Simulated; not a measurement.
# Ho2O2Cl2, r2SCANh: a self-consistent calculation at fixed positions

Program: an electronic-structure code (development build), plane waves with its own PAW datasets. The cell matches entry 9009168 of the Crystallography Open Database, at 1.040 times its volume per atom.

## Input

Lengths are in Å, energies in eV and positions fractional. Keys for the starting density, mixing and convergence are left out.

```yaml
crystal:
  lattice:
    - [3.944267, 0.0, 0.0]
    - [0.0, 3.944267, 0.0]
    - [0.0, 0.0, 6.688942]
  atoms:
    - { symbol: Ho, position: [0.0, 0.5, 0.17], spin: -4.0 }
    - { symbol: Ho, position: [0.5, 0.0, 0.83], spin: 4.0 }
    - { symbol: O, position: [0.0, 0.0, 0.0] }
    - { symbol: O, position: [0.5, 0.5, 0.0] }
    - { symbol: Cl, position: [0.0, 0.5, 0.63] }
    - { symbol: Cl, position: [0.5, 0.0, 0.37] }
kpoints:
  mp_grid: { grid: [3, 3, 2], shift: [0, 0, 0] }
magnetization:
  spin_polarized: true
scf:
  occupations: { method: fermi_dirac }
hamiltonian:
  pseudopotentials: { kind: paw }
  xc: r2scanh
basis:
  ecutwfc: 500
```

## Result

The hybrid ran on the mesh above. Its free energy and density were then corrected to a 5×5×3 mesh, by adding the change that an r2SCAN run showed between the two meshes.

- Free energy: -25979.8524 eV per cell, -4329.9754 eV per atom (its zero depends on the PAW datasets)
- Valence electrons: 68
- Spin: collinear
- Total spin moment of the cell: about 0.0 μB

Electrons near each atom are the smooth valence density's integral over a sphere (radii in Å: Ho 1.40, O 0.95, Cl 1.28). The spheres may overlap, only waves up to 11 Å⁻¹ are summed, and the values aren't ionic charges. The spin moments are the program's own, from other spheres that don't overlap.

| Atom | Electrons | Spin moment, μB |
|---|---|---|
| Ho 1 | 18.74 | -3.96 |
| Ho 2 | 18.74 | 3.96 |
| O 3 | 5.79 | 0.00 |
| O 4 | 5.79 | 0.00 |
| Cl 5 | 6.28 | 0.00 |
| Cl 6 | 6.28 | 0.00 |

Long-wave Fourier components of the smooth valence density, as its integral over the cell times exp(-iG·r), in electrons:

| h k l | d, Å | Re | Im |
|---|---|---|---|
| 0 0 1 | 6.689 | 21.1 | 0.00 |
| 0 1 1 | 3.398 | 0.00 | 19.3 |
| 0 1 -1 | 3.398 | 0.00 | -19.3 |
| 1 0 1 | 3.398 | 0.00 | -19.3 |
| 1 0 -1 | 3.398 | 0.00 | 19.3 |
| 0 0 2 | 3.345 | -5.98 | 0.00 |
| 1 1 0 | 2.789 | -23.0 | 0.00 |
| 1 -1 0 | 2.789 | -23.0 | 0.00 |
| 1 1 1 | 2.574 | 0.46 | 0.00 |
| 1 1 -1 | 2.574 | 0.46 | 0.00 |
| 1 -1 1 | 2.574 | 0.46 | 0.00 |
| 1 -1 -1 | 2.574 | 0.46 | 0.00 |
| 0 1 2 | 2.551 | 0.00 | 25.4 |
| 0 1 -2 | 2.551 | 0.00 | -25.4 |

This state isn't known to be the ground state. A hybrid can settle in a wrong state on a partly filled d or f shell, so these values are doubtful.
